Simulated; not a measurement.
# Sn2Mn2Nd, r2SCAN: a self-consistent calculation at fixed positions

Program: an electronic-structure code (development build), plane waves with its own PAW datasets. The cell is a known structure type with other elements put in, at an estimated volume. It was generated, and needn't be a real material.

## Input

Lengths are in Å, energies in eV and positions fractional. Keys for the starting density, mixing and convergence are left out.

```yaml
crystal:
  lattice:
    - [0.0, 4.278067, 0.0]
    - [4.278067, 0.0, 0.0]
    - [2.139034, 2.139034, -5.769868]
  atoms:
    - { symbol: Sn, position: [0.384, 0.384, 0.232] }
    - { symbol: Sn, position: [0.616, 0.616, 0.768] }
    - { symbol: Mn, position: [0.75, 0.25, 0.5] }
    - { symbol: Mn, position: [0.25, 0.75, 0.5] }
    - { symbol: Nd, position: [0.0, 0.0, 0.0] }
kpoints:
  mp_grid: { grid: [5, 5, 3], shift: [0.0, 0.0, 0.0] }
magnetization:
  spin_polarized: false
scf:
  occupations: { method: gaussian, width: 0.2609 }
hamiltonian:
  pseudopotentials: { kind: paw }
  xc: r2scan
basis:
  ecutwfc: 500
```

## Result

- Free energy: -27226.0130 eV per cell, -5445.2026 eV per atom (its zero depends on the PAW datasets)
- Energy extrapolated to zero smearing: -27225.6832 eV per cell
- Valence electrons: 72
- k-points at the start of the run: 38 (the crystal's symmetry wasn't imposed)
- Spin: not polarised

Electrons near each atom are the smooth valence density's integral over a sphere (radii in Å: Sn 1.40, Mn 1.40, Nd 1.40). The spheres may overlap, only waves up to 11 Å⁻¹ are summed, and the values aren't ionic charges.

| Atom | Electrons |
|---|---|
| Sn 1 | 12.58 |
| Sn 2 | 12.58 |
| Mn 3 | 14.37 |
| Mn 4 | 14.37 |
| Nd 5 | 11.48 |

Long-wave Fourier components of the smooth valence density, as its integral over the cell times exp(-iG·r), in electrons:

| h k l | d, Å | Re | Im |
|---|---|---|---|
| 0 0 1 | 5.770 | -13.3 | 0.00 |
| 0 1 1 | 4.011 | -6.26 | 0.00 |
| 1 0 1 | 4.011 | -6.26 | 0.00 |
| 0 1 0 | 4.011 | -6.26 | 0.00 |
| 1 0 0 | 4.011 | -6.25 | 0.00 |
| 1 -1 0 | 3.025 | 2.13 | 0.00 |
| 1 1 1 | 3.025 | 2.13 | 0.00 |
| 0 0 2 | 2.885 | 10.9 | 0.00 |
| 0 1 2 | 2.860 | 15.1 | 0.00 |
| 1 0 2 | 2.860 | 15.1 | 0.00 |
| 0 1 -1 | 2.860 | 15.1 | 0.00 |
| 1 0 -1 | 2.860 | 15.1 | 0.00 |
| 1 1 2 | 2.679 | 26.5 | 0.00 |
| 1 -1 1 | 2.679 | 26.5 | 0.00 |

This state isn't known to be the ground state.
